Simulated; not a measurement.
# KCd4P3, BLYP: a self-consistent calculation at fixed positions

Program: an electronic-structure code (development build), plane waves with its own PAW datasets. The cell is a known structure type with other elements put in, at an estimated volume, with no exact symmetry. It was generated, and needn't be a real material.

## Input

Lengths are in Å, energies in eV and positions fractional. Keys for the starting density, mixing and convergence are left out.

```yaml
crystal:
  lattice:
    - [4.30852969, 0.02527375, 0.03122721]
    - [-2.13237718, 3.68059799, -0.01036918]
    - [-2.06237275, 1.23484781, 11.66251172]
  atoms:
    - { symbol: K, position: [0.456798, 0.481415, 0.527732] }
    - { symbol: Cd, position: [0.054211, 0.912978, 0.291013] }
    - { symbol: Cd, position: [0.882083, 0.067718, 0.739628] }
    - { symbol: Cd, position: [0.410029, 0.695842, 0.935288] }
    - { symbol: Cd, position: [0.691153, 0.330135, 0.09949] }
    - { symbol: P, position: [0.328435, 0.885648, 0.65314] }
    - { symbol: P, position: [0.785208, 0.275593, 0.294426] }
    - { symbol: P, position: [0.09412, 0.103792, 0.99443] }
kpoints:
  mp_grid: { grid: [5, 5, 2], shift: [0.0, 0.0, 0.0] }
magnetization:
  spin_polarized: false
scf:
  occupations: { method: fermi_dirac }
  lower_state_search: "off"
hamiltonian:
  pseudopotentials: { kind: paw }
  xc: blyp
basis:
  ecutwfc: 420
```

## Result

- Free energy: -36900.8771 eV per cell, -4612.6096 eV per atom (its zero depends on the PAW datasets)
- Energy extrapolated to zero smearing: -36900.8550 eV per cell
- Valence electrons: 104
- k-points at the start of the run: 26
- Spin: not polarised

Electrons near each atom are the smooth valence density's integral over a sphere (radii in Å: K 1.40, Cd 1.40, P 1.39). The spheres may overlap, only waves up to 11 Å⁻¹ are summed, and the values aren't ionic charges.

| Atom | Electrons |
|---|---|
| K 1 | 8.00 |
| Cd 2 | 18.95 |
| Cd 3 | 18.88 |
| Cd 4 | 18.94 |
| Cd 5 | 18.99 |
| P 6 | 4.65 |
| P 7 | 4.86 |
| P 8 | 4.77 |

Long-wave Fourier components of the smooth valence density, as its integral over the cell times exp(-iG·r), in electrons:

| h k l | d, Å | Re | Im |
|---|---|---|---|
| 0 0 1 | 11.675 | 19.6 | -2.04 |
| 0 0 2 | 5.838 | -9.14 | -1.46 |
| 0 0 3 | 3.892 | 17.0 | 1.64 |
| 1 0 0 | 3.725 | 2.95 | 8.28 |
| 1 -1 -1 | 3.678 | 22.3 | 3.29 |
| 0 1 0 | 3.672 | 12.1 | -0.58 |
| 1 0 -1 | 3.648 | -13.1 | 12.3 |
| 1 -1 0 | 3.630 | 5.71 | 5.59 |
| 0 1 1 | 3.615 | -11.1 | 4.11 |
| 1 0 1 | 3.457 | -11.1 | -1.50 |
| 0 1 -1 | 3.400 | -4.79 | -4.63 |
| 1 -1 -2 | 3.397 | 5.62 | -5.48 |
| 1 -1 1 | 3.288 | -49.2 | 8.01 |
| 1 0 -2 | 3.281 | -53.4 | -14.8 |

This state isn't known to be the ground state.
